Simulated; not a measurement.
# Ge4B4Lu2, a composed functional: a self-consistent calculation at fixed positions

Program: an electronic-structure code (development build), plane waves with its own PAW datasets. The cell is a known structure type with other elements put in, then strained and with its atoms displaced. It was generated, and needn't be a real material.

## Input

Lengths are in Å, energies in eV and positions fractional. Keys for the starting density, mixing and convergence are left out.

```yaml
crystal:
  lattice:
    - [5.857638, -0.133139, -0.119118]
    - [-0.133139, 5.874112, 0.221539]
    - [-0.083354, 0.155025, 4.002484]
  atoms:
    - { symbol: Ge, position: [0.144549, 0.66162, 0.547894] }
    - { symbol: Ge, position: [0.353358, 0.159675, 0.512564] }
    - { symbol: Ge, position: [0.860882, 0.340126, 0.401713] }
    - { symbol: Ge, position: [0.665797, 0.860834, 0.495763] }
    - { symbol: B, position: [0.394167, 0.846969, 0.51588] }
    - { symbol: B, position: [0.150333, 0.363477, 0.505081] }
    - { symbol: B, position: [0.647919, 0.123133, 0.500527] }
    - { symbol: B, position: [0.84747, 0.618767, 0.495076] }
    - { symbol: Lu, position: [0.023477, 0.014774, 0.059368] }
    - { symbol: Lu, position: [0.527556, 0.504858, 0.99387] }
kpoints:
  mp_grid: { grid: [3, 3, 5], shift: [0.5, 0.5, 0.0] }
magnetization:
  spin_polarized: false
scf:
  occupations: { method: fermi_dirac }
  lower_state_search: "off"
hamiltonian:
  pseudopotentials: { kind: paw }
  xc: { exchange: b88, correlation: lda }
basis:
  ecutwfc: 420
```

## Result

- Free energy: -47686.7095 eV per cell, -4768.6709 eV per atom (its zero depends on the PAW datasets)
- Energy extrapolated to zero smearing: -47686.6673 eV per cell
- Valence electrons: 118
- k-points at the start of the run: 23
- Spin: not polarised

Electrons near each atom are the smooth valence density's integral over a sphere (radii in Å: Ge 1.40, B 1.15, Lu 1.40). The spheres may overlap, only waves up to 11 Å⁻¹ are summed, and the values aren't ionic charges.

| Atom | Electrons |
|---|---|
| Ge 1 | 14.47 |
| Ge 2 | 14.50 |
| Ge 3 | 14.71 |
| Ge 4 | 15.01 |
| B 5 | 4.11 |
| B 6 | 4.03 |
| B 7 | 4.41 |
| B 8 | 3.99 |
| Lu 9 | 22.96 |
| Lu 10 | 22.88 |

Long-wave Fourier components of the smooth valence density, as its integral over the cell times exp(-iG·r), in electrons:

| h k l | d, Å | Re | Im |
|---|---|---|---|
| 0 1 0 | 5.857 | 1.07 | -2.16 |
| 1 0 0 | 5.850 | 1.37 | 1.64 |
| 1 -1 0 | 4.231 | 21.7 | -2.73 |
| 1 1 0 | 4.053 | 19.8 | -6.43 |
| 0 0 1 | 3.992 | -12.3 | -8.87 |
| 0 1 1 | 3.420 | -11.2 | -7.11 |
| 1 0 -1 | 3.358 | -7.77 | 10.7 |
| 1 0 1 | 3.239 | 6.10 | -8.75 |
| 0 1 -1 | 3.189 | 3.80 | 3.69 |
| 1 -1 -1 | 3.030 | 44.6 | -1.25 |
| 0 2 0 | 2.929 | 18.6 | -3.48 |
| 2 0 0 | 2.925 | 19.4 | -9.61 |
| 1 1 1 | 2.880 | 38.4 | -17.0 |
| 1 1 -1 | 2.809 | 55.8 | -3.88 |

This state isn't known to be the ground state.
